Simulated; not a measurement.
# Tm2Ga4, PBE: a self-consistent calculation at fixed positions

Program: an electronic-structure code (development build), plane waves with its own PAW datasets. The cell matches entry 1522399 of the Crystallography Open Database, at 0.976 times its volume per atom.

## Input

Lengths are in Å, energies in eV and positions fractional. Keys for the starting density, mixing and convergence are left out.

```yaml
crystal:
  lattice:
    - [-2.08311983, 3.4118527, 4.00107802]
    - [2.08311983, -3.4118527, 4.00107802]
    - [2.08311983, 3.4118527, -4.00107802]
  atoms:
    - { symbol: Tm, position: [0.8116, 0.5616, 0.25], spin: 2.0 }
    - { symbol: Tm, position: [0.1884, 0.4384, 0.75], spin: -2.0 }
    - { symbol: Ga, position: [0.2117, 0.1608, 0.0509] }
    - { symbol: Ga, position: [0.6099, 0.1608, 0.4491] }
    - { symbol: Ga, position: [0.7883, 0.8392, 0.9491] }
    - { symbol: Ga, position: [0.3901, 0.8392, 0.5509] }
kpoints:
  mp_grid: { grid: [4, 5, 5], shift: [0.0, 0.0, 0.0] }
magnetization:
  spin_polarized: true
scf:
  occupations: { method: tetrahedron }
hamiltonian:
  pseudopotentials: { kind: paw }
  xc: pbe
basis:
  ecutwfc: 420
```

## Result

- Free energy: -40958.2210 eV per cell, -6826.3702 eV per atom (its zero depends on the PAW datasets)
- Valence electrons: 98
- k-points at the start of the run: 51
- Spin: collinear
- Total spin moment of the cell: about 0.0 μB

Electrons near each atom are the smooth valence density's integral over a sphere (radii in Å: Tm 1.40, Ga 1.40). The spheres may overlap, only waves up to 11 Å⁻¹ are summed, and the values aren't ionic charges. The spin moments are the program's own, from other spheres that don't overlap.

| Atom | Electrons | Spin moment, μB |
|---|---|---|
| Tm 1 | 20.95 | 1.36 |
| Tm 2 | 20.95 | -1.36 |
| Ga 3 | 12.27 | 0.00 |
| Ga 4 | 12.27 | 0.00 |
| Ga 5 | 12.27 | 0.00 |
| Ga 6 | 12.27 | 0.00 |

Long-wave Fourier components of the smooth valence density, as its integral over the cell times exp(-iG·r), in electrons:

| h k l | d, Å | Re | Im |
|---|---|---|---|
| 0 1 -1 | 5.192 | -2.90 | 0.00 |
| 1 0 0 | 5.192 | 2.90 | 0.00 |
| 1 1 -1 | 4.001 | 7.76 | 0.00 |
| 0 1 0 | 3.695 | -10.9 | 0.00 |
| 1 0 -1 | 3.695 | -10.9 | 0.00 |
| 1 -1 1 | 3.412 | -2.49 | 0.00 |
| 0 2 -1 | 2.658 | 30.0 | 0.00 |
| 1 1 0 | 2.658 | -30.0 | 0.00 |
| 1 1 -2 | 2.658 | 30.0 | 0.00 |
| 2 0 -1 | 2.658 | -30.0 | 0.00 |
| 0 2 -2 | 2.596 | -32.3 | 0.00 |
| 2 0 0 | 2.596 | -32.3 | 0.00 |
| 2 -1 0 | 2.507 | 39.8 | 0.00 |
| 0 1 -2 | 2.507 | 39.8 | 0.00 |

A later search on this cell and these settings reached a state 1.4 meV per atom lower, so the state above isn't the ground state. An open f shell has many self-consistent states, and a run often ends in a higher one.
